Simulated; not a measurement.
# I6Tl2Hg2, PBE: a self-consistent calculation at fixed positions

Program: an electronic-structure code (development build), plane waves with its own PAW datasets. The cell is a known structure type with other elements put in, at an estimated volume. It was generated, and needn't be a real material.

## Input

Lengths are in Å, energies in eV and positions fractional. Keys for the starting density, mixing and convergence are left out.

```yaml
crystal:
  lattice:
    - [4.550423, 0.0, 0.0]
    - [2.275211, -7.322491, 0.0]
    - [0.0, 0.0, -11.665808]
  atoms:
    - { symbol: I, position: [0.9224, 0.1552, 0.75] }
    - { symbol: I, position: [0.0776, 0.8448, 0.25] }
    - { symbol: Tl, position: [0.2489, 0.5022, 0.75] }
    - { symbol: Tl, position: [0.7511, 0.4978, 0.25] }
    - { symbol: I, position: [0.6436, 0.7128, 0.9435] }
    - { symbol: I, position: [0.3564, 0.2872, 0.4435] }
    - { symbol: I, position: [0.3564, 0.2872, 0.0565] }
    - { symbol: I, position: [0.6436, 0.7128, 0.5565] }
    - { symbol: Hg, position: [0.0, 0.0, 0.0] }
    - { symbol: Hg, position: [0.0, 0.0, 0.5] }
kpoints:
  mp_grid: { grid: [4, 3, 2], shift: [0.0, 0.0, 0.0] }
magnetization:
  spin_polarized: false
scf:
  occupations: { method: fermi_dirac, width: 0.0524 }
  lower_state_search: "off"
hamiltonian:
  pseudopotentials: { kind: paw }
  xc: pbe
basis:
  ecutwfc: 420
```

## Result

- Free energy: -95596.4379 eV per cell, -9559.6438 eV per atom (its zero depends on the PAW datasets)
- Energy extrapolated to zero smearing: -95596.4379 eV per cell
- Valence electrons: 168
- k-points at the start of the run: 14
- Spin: not polarised

Electrons near each atom are the smooth valence density's integral over a sphere (radii in Å: I 1.40, Tl 1.40, Hg 1.40). The spheres may overlap, only waves up to 11 Å⁻¹ are summed, and the values aren't ionic charges.

| Atom | Electrons |
|---|---|
| I 1 | 15.04 |
| I 2 | 15.04 |
| Tl 3 | 11.13 |
| Tl 4 | 11.13 |
| I 5 | 15.03 |
| I 6 | 15.03 |
| I 7 | 15.03 |
| I 8 | 15.03 |
| Hg 9 | 18.33 |
| Hg 10 | 18.33 |

Long-wave Fourier components of the smooth valence density, as its integral over the cell times exp(-iG·r), in electrons:

| h k l | d, Å | Re | Im |
|---|---|---|---|
| 0 1 0 | 7.322 | 16.7 | 0.00 |
| 0 1 1 | 6.202 | 4.19 | 0.00 |
| 0 1 -1 | 6.202 | -4.19 | 0.00 |
| 0 0 2 | 5.833 | 28.3 | 0.00 |
| 0 1 2 | 4.562 | 26.7 | 0.00 |
| 0 1 -2 | 4.562 | 26.7 | 0.00 |
| 1 0 0 | 4.346 | 22.0 | 0.00 |
| 1 1 0 | 4.346 | 22.0 | 0.00 |
| 1 0 1 | 4.072 | -7.62 | 0.00 |
| 1 0 -1 | 4.072 | 7.62 | 0.00 |
| 1 1 1 | 4.072 | 7.62 | 0.00 |
| 1 1 -1 | 4.072 | -7.62 | 0.00 |
| 0 2 0 | 3.661 | -5.55 | 0.00 |
| 0 2 1 | 3.493 | 28.7 | 0.00 |

This state isn't known to be the ground state.
